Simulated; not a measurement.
# Hg2CuHf, PBE: a self-consistent calculation at fixed positions

Program: an electronic-structure code (development build), plane waves with its own PAW datasets. The cell is strained, with displaced atoms. It was generated, and needn't be a real material.

## Input

Lengths are in Å, energies in eV and positions fractional. Keys for the starting density, mixing and convergence are left out.

```yaml
crystal:
  lattice:
    - [0.032351, 3.615828, 3.520279]
    - [3.595892, 0.011212, 3.541418]
    - [3.603091, 3.644166, 0.004014]
  atoms:
    - { symbol: Hg, position: [0.973014, 0.106105, 0.050323] }
    - { symbol: Hg, position: [0.784559, 0.651311, 0.879952] }
    - { symbol: Cu, position: [0.517707, 0.540814, 0.612456] }
    - { symbol: Hf, position: [0.325806, 0.292385, 0.207331] }
kpoints:
  mp_grid: { grid: [5, 4, 4], shift: [0.0, 0.5, 0.0] }
magnetization:
  spin_polarized: false
scf:
  occupations: { method: fermi_dirac, width: 0.0835 }
  lower_state_search: "off"
hamiltonian:
  pseudopotentials: { kind: paw }
  xc: pbe
basis:
  ecutwfc: 420
```

## Result

- Free energy: -49969.6464 eV per cell, -12492.4116 eV per atom (its zero depends on the PAW datasets)
- Energy extrapolated to zero smearing: -49969.6157 eV per cell
- Valence electrons: 85
- k-points at the start of the run: 40
- Spin: not polarised

Electrons near each atom are the smooth valence density's integral over a sphere (radii in Å: Hg 1.40, Cu 1.40, Hf 1.40). The spheres may overlap, only waves up to 11 Å⁻¹ are summed, and the values aren't ionic charges.

| Atom | Electrons |
|---|---|
| Hg 1 | 18.98 |
| Hg 2 | 18.88 |
| Cu 3 | 18.37 |
| Hf 4 | 23.82 |

Long-wave Fourier components of the smooth valence density, as its integral over the cell times exp(-iG·r), in electrons:

| h k l | d, Å | Re | Im |
|---|---|---|---|
| 1 1 1 | 4.150 | 5.95 | 7.35 |
| 0 0 1 | 4.143 | 18.9 | -3.32 |
| 0 1 0 | 4.133 | -18.0 | -12.6 |
| 1 0 0 | 4.100 | -7.23 | 1.24 |
| 1 0 1 | 3.624 | -1.31 | 2.65 |
| 0 1 1 | 3.583 | -16.3 | -22.0 |
| 1 1 0 | 3.529 | 0.03 | -4.87 |
| 1 1 2 | 2.562 | 20.4 | -36.0 |
| 0 1 -1 | 2.534 | 36.4 | 4.89 |
| 1 -1 0 | 2.534 | 42.2 | -1.27 |
| 1 2 1 | 2.523 | 25.6 | -31.5 |
| 2 1 1 | 2.522 | 30.7 | -37.1 |
| 1 0 -1 | 2.505 | 39.8 | 8.01 |
| 1 0 2 | 2.186 | -1.86 | 24.0 |

This state isn't known to be the ground state.
